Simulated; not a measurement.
# KSb2Ta, PBEsol: a self-consistent calculation at fixed positions

Program: an electronic-structure code (development build), plane waves with its own PAW datasets. The cell is a known structure type with other elements put in, then strained and with its atoms displaced. It was generated, and needn't be a real material.

## Input

Lengths are in Å, energies in eV and positions fractional. Keys for the starting density, mixing and convergence are left out.

```yaml
crystal:
  lattice:
    - [2.158721, 3.764336, 0.00638]
    - [-2.229269, 3.805067, 0.029562]
    - [-2.246178, 1.318115, 7.710334]
  atoms:
    - { symbol: K, position: [0.500764, 0.987827, 0.493341] }
    - { symbol: Sb, position: [0.295559, 0.492761, 0.789498] }
    - { symbol: Sb, position: [0.720013, 0.502978, 0.226867] }
    - { symbol: Ta, position: [0.960965, 0.994796, 0.978125] }
kpoints:
  mp_grid: { grid: [5, 5, 3], shift: [0.5, 0.0, 0.0] }
magnetization:
  spin_polarized: false
scf:
  occupations: { method: fermi_dirac }
  lower_state_search: "off"
hamiltonian:
  pseudopotentials: { kind: paw }
  xc: pbesol
basis:
  ecutwfc: 420
```

## Result

- Free energy: -24137.5781 eV per cell, -6034.3945 eV per atom (its zero depends on the PAW datasets)
- Energy extrapolated to zero smearing: -24137.5464 eV per cell
- Valence electrons: 52
- k-points at the start of the run: 38
- Spin: not polarised

Electrons near each atom are the smooth valence density's integral over a sphere (radii in Å: K 1.40, Sb 1.40, Ta 1.40). The spheres may overlap, only waves up to 11 Å⁻¹ are summed, and the values aren't ionic charges.

| Atom | Electrons |
|---|---|
| K 1 | 7.90 |
| Sb 2 | 13.22 |
| Sb 3 | 13.05 |
| Ta 4 | 10.78 |

Long-wave Fourier components of the smooth valence density, as its integral over the cell times exp(-iG·r), in electrons:

| h k l | d, Å | Re | Im |
|---|---|---|---|
| 0 0 1 | 7.692 | 8.74 | 0.94 |
| 0 0 2 | 3.846 | -5.65 | 4.75 |
| 0 1 1 | 3.783 | -1.42 | 0.79 |
| 1 1 0 | 3.729 | 6.03 | 1.66 |
| 1 0 0 | 3.714 | -3.09 | 2.23 |
| 0 1 0 | 3.617 | -6.83 | 0.43 |
| 1 1 1 | 3.606 | -5.82 | 5.48 |
| 1 0 -1 | 3.584 | -6.83 | 0.54 |
| 0 1 2 | 3.209 | 29.3 | 1.33 |
| 1 1 -1 | 3.151 | 30.4 | 1.42 |
| 1 0 1 | 3.147 | 28.1 | 1.00 |
| 1 1 2 | 2.940 | -9.28 | 3.94 |
| 0 1 -1 | 2.926 | -2.65 | -1.03 |
| 1 0 -2 | 2.924 | -1.35 | 0.18 |

This state isn't known to be the ground state.
